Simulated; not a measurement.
# Na3N3O6, r2SCAN: a self-consistent calculation at fixed positions

Program: an electronic-structure code (development build), plane waves with its own PAW datasets. The cell is a slab in vacuum. It was generated, and needn't be a real material.

## Input

Lengths are in Å, energies in eV and positions fractional. Keys for the starting density, mixing and convergence are left out.

```yaml
crystal:
  lattice:
    - [4.117474, 0.0, 0.0]
    - [-0.586904, 4.098227, 0.0]
    - [0.0, 0.0, 24.87004531]
  atoms:
    - { symbol: Na, position: [0.86238, 0.307557, 0.43280983] }
    - { symbol: Na, position: [0.098154, 0.997225, 0.55090262] }
    - { symbol: Na, position: [0.419652, 0.710214, 0.65126461] }
    - { symbol: "N", position: [0.337825, 0.842606, 0.42629725] }
    - { symbol: "N", position: [0.683006, 0.572058, 0.5477808] }
    - { symbol: "N", position: [0.95471, 0.282295, 0.65822338] }
    - { symbol: O, position: [0.836023, 0.210956, 0.34177662] }
    - { symbol: O, position: [0.129384, 0.876767, 0.45335378] }
    - { symbol: O, position: [0.418063, 0.568793, 0.56368405] }
    - { symbol: O, position: [0.358038, 0.566844, 0.4094573] }
    - { symbol: O, position: [0.655619, 0.279789, 0.51500857] }
    - { symbol: O, position: [0.013999, 0.984507, 0.63988441] }
kpoints:
  mp_grid: { grid: [5, 5, 1], shift: [0.5, 0.5, 0.0] }
magnetization:
  spin_polarized: false
scf:
  occupations: { method: fermi_dirac }
  lower_state_search: "off"
hamiltonian:
  pseudopotentials: { kind: paw }
  xc: r2scan
efield:
  axis: 3
  dipole_correction: true
  amplitude: 0.126
basis:
  ecutwfc: 500
```

## Result

- Free energy: -9016.4245 eV per cell, -751.3687 eV per atom (its zero depends on the PAW datasets)
- Energy extrapolated to zero smearing: -9016.1551 eV per cell
- Valence electrons: 78
- k-points at the start of the run: 13
- Spin: not polarised

Electrons near each atom are the smooth valence density's integral over a sphere (radii in Å: Na 1.40, N 1.02, O 0.95). The spheres may overlap, only waves up to 11 Å⁻¹ are summed, and the values aren't ionic charges.

| Atom | Electrons |
|---|---|
| Na 1 | 8.51 |
| Na 2 | 8.43 |
| Na 3 | 8.38 |
| N 4 | 6.65 |
| N 5 | 5.87 |
| N 6 | 4.84 |
| O 7 | 5.14 |
| O 8 | 6.33 |
| O 9 | 6.21 |
| O 10 | 6.00 |
| O 11 | 5.71 |
| O 12 | 5.76 |

Long-wave Fourier components of the smooth valence density, as its integral over the cell times exp(-iG·r), in electrons:

| h k l | d, Å | Re | Im |
|---|---|---|---|
| 0 0 1 | 24.870 | -62.9 | 7.27 |
| 0 0 2 | 12.435 | 28.6 | -7.39 |
| 0 0 3 | 8.290 | 1.96 | -0.08 |
| 0 0 4 | 6.218 | -13.1 | 8.34 |
| 0 0 5 | 4.974 | 7.53 | -9.26 |
| 0 0 6 | 4.145 | -0.70 | 0.42 |
| 0 1 0 | 4.098 | 0.48 | -0.58 |
| 1 0 0 | 4.076 | 5.50 | -2.73 |
| 0 1 1 | 4.044 | -7.25 | 1.82 |
| 0 1 -1 | 4.044 | 7.22 | -1.53 |
| 1 0 1 | 4.022 | 0.86 | 1.61 |
| 1 0 -1 | 4.022 | -8.20 | 3.79 |
| 0 1 2 | 3.892 | 7.88 | -2.69 |
| 0 1 -2 | 3.892 | -9.47 | 2.99 |

This state isn't known to be the ground state.
